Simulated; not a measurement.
# Li2Sn2Rh2, PBE with spin-orbit coupling: a self-consistent calculation at fixed positions

Program: an electronic-structure code (development build), plane waves with its own PAW datasets. The cell is a known structure type with other elements put in, at an estimated volume. It was generated, and needn't be a real material.

## Input

Lengths are in Å, energies in eV and positions fractional. Keys for the starting density, mixing and convergence are left out.

```yaml
crystal:
  lattice:
    - [3.949491, 0.0, 0.0]
    - [0.0, 3.949491, 0.0]
    - [0.0, 0.0, 6.331252]
  atoms:
    - { symbol: Li, position: [0.75, 0.25, 0.0] }
    - { symbol: Li, position: [0.25, 0.75, 0.0] }
    - { symbol: Sn, position: [0.25, 0.25, 0.6453] }
    - { symbol: Sn, position: [0.75, 0.75, 0.3547] }
    - { symbol: Rh, position: [0.25, 0.25, 0.1996] }
    - { symbol: Rh, position: [0.75, 0.75, 0.8004] }
kpoints:
  mp_grid: { grid: [5, 5, 3], shift: [0.5, 0.5, 0.0] }
magnetization:
  noncollinear: true
  spin_orbit: true
scf:
  occupations: { method: fermi_dirac }
hamiltonian:
  pseudopotentials: { kind: paw_fr }
  xc: pbe
basis:
  ecutwfc: 420
```

## Result

- Free energy: -25272.0978 eV per cell, -4212.0163 eV per atom (its zero depends on the PAW datasets)
- Energy extrapolated to zero smearing: -25272.0655 eV per cell
- Valence electrons: 68
- k-points at the start of the run: 12
- Spin: spinor wavefunctions, with every site's spin moment under 0.01 μB

Electrons near each atom are the smooth valence density's integral over a sphere (radii in Å: Li 1.40, Sn 1.40, Rh 1.40). The spheres may overlap, only waves up to 11 Å⁻¹ are summed, and the values aren't ionic charges.

| Atom | Electrons |
|---|---|
| Li 1 | 3.61 |
| Li 2 | 3.61 |
| Sn 3 | 12.17 |
| Sn 4 | 12.17 |
| Rh 5 | 16.23 |
| Rh 6 | 16.23 |

Long-wave Fourier components of the smooth valence density, as its integral over the cell times exp(-iG·r), in electrons:

| h k l | d, Å | Re | Im |
|---|---|---|---|
| 0 0 1 | 6.331 | -0.07 | 0.00 |
| 0 1 1 | 3.351 | -8.21 | 0.00 |
| 0 1 -1 | 3.351 | 8.21 | 0.00 |
| 1 0 1 | 3.351 | -8.21 | 0.00 |
| 1 0 -1 | 3.351 | 8.21 | 0.00 |
| 0 0 2 | 3.166 | -18.5 | 0.00 |
| 1 1 0 | 2.793 | -31.7 | 0.00 |
| 1 -1 0 | 2.793 | 31.7 | 0.00 |
| 1 1 1 | 2.555 | 6.27 | 0.00 |
| 1 1 -1 | 2.555 | 6.27 | 0.00 |
| 1 -1 1 | 2.555 | -6.27 | 0.00 |
| 1 -1 -1 | 2.555 | -6.27 | 0.00 |
| 0 1 2 | 2.470 | -23.4 | 0.00 |
| 0 1 -2 | 2.470 | 23.4 | 0.00 |

This state isn't known to be the ground state.
